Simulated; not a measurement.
# BaNd2PdO5, a composed functional: a self-consistent calculation at fixed positions

Program: an electronic-structure code (development build), plane waves with its own PAW datasets. The cell is a known structure type with other elements put in, then strained and with its atoms displaced. It was generated, and needn't be a real material.

## Input

Lengths are in Å, energies in eV and positions fractional. Keys for the starting density, mixing and convergence are left out.

```yaml
crystal:
  lattice:
    - [-0.30258, 6.182128, -0.235756]
    - [4.098164, -0.193456, -0.010852]
    - [1.914606, 3.227876, -6.035339]
  atoms:
    - { symbol: Ba, position: [0.003645, 0.998404, 0.998192] }
    - { symbol: Nd, position: [0.701208, 0.229822, 0.606612] }
    - { symbol: Nd, position: [0.312487, 0.793722, 0.412122] }
    - { symbol: Pd, position: [0.503723, 0.506574, 0.990958] }
    - { symbol: O, position: [0.507785, 0.966947, 0.007821] }
    - { symbol: O, position: [0.090179, 0.323288, 0.292095] }
    - { symbol: O, position: [0.567321, 0.34255, 0.295421] }
    - { symbol: O, position: [0.886715, 0.621299, 0.713255] }
    - { symbol: O, position: [0.3995, 0.653218, 0.71073] }
kpoints:
  mp_grid: { grid: [4, 5, 3], shift: [0.5, 0.5, 0.5] }
magnetization:
  spin_polarized: false
scf:
  occupations: { method: fermi_dirac, width: 0.1229 }
  lower_state_search: standard
hamiltonian:
  pseudopotentials: { kind: paw }
  xc: { exchange: r2scan, correlation: pbesol }
total_charge: 1
basis:
  ecutwfc: 500
```

## Result

- Free energy: -30545.8547 eV per cell, -3393.9839 eV per atom (its zero depends on the PAW datasets)
- Energy extrapolated to zero smearing: -30545.3907 eV per cell
- Valence electrons: 85
- k-points at the start of the run: 30
- Spin: not polarised

Electrons near each atom are the smooth valence density's integral over a sphere (radii in Å: Ba 1.40, Nd 1.40, Pd 1.40, O 0.95). The spheres may overlap, only waves up to 11 Å⁻¹ are summed, and the values aren't ionic charges.

| Atom | Electrons |
|---|---|
| Ba 1 | 7.25 |
| Nd 2 | 11.39 |
| Nd 3 | 11.38 |
| Pd 4 | 17.33 |
| O 5 | 5.73 |
| O 6 | 5.57 |
| O 7 | 5.60 |
| O 8 | 5.63 |
| O 9 | 5.60 |

Long-wave Fourier components of the smooth valence density, as its integral over the cell times exp(-iG·r), in electrons:

| h k l | d, Å | Re | Im |
|---|---|---|---|
| 0 0 1 | 5.899 | 4.87 | 1.84 |
| 1 0 1 | 5.634 | -20.5 | 0.69 |
| 1 0 0 | 5.285 | -22.0 | 0.42 |
| 0 1 1 | 3.872 | -10.2 | -1.20 |
| 0 1 0 | 3.846 | -12.1 | 0.23 |
| 1 -1 0 | 3.563 | -2.30 | 0.93 |
| 1 0 2 | 3.436 | -1.04 | -2.13 |
| 1 1 1 | 3.260 | -1.49 | 1.96 |
| 1 0 -1 | 3.201 | -0.23 | 1.09 |
| 1 -1 1 | 3.099 | 23.0 | 0.13 |
| 2 0 1 | 3.073 | 15.0 | -5.51 |
| 1 -1 -1 | 3.003 | 19.7 | 2.87 |
| 0 0 2 | 2.949 | 7.78 | 1.01 |
| 1 1 2 | 2.916 | 19.3 | -0.77 |

This state isn't known to be the ground state.
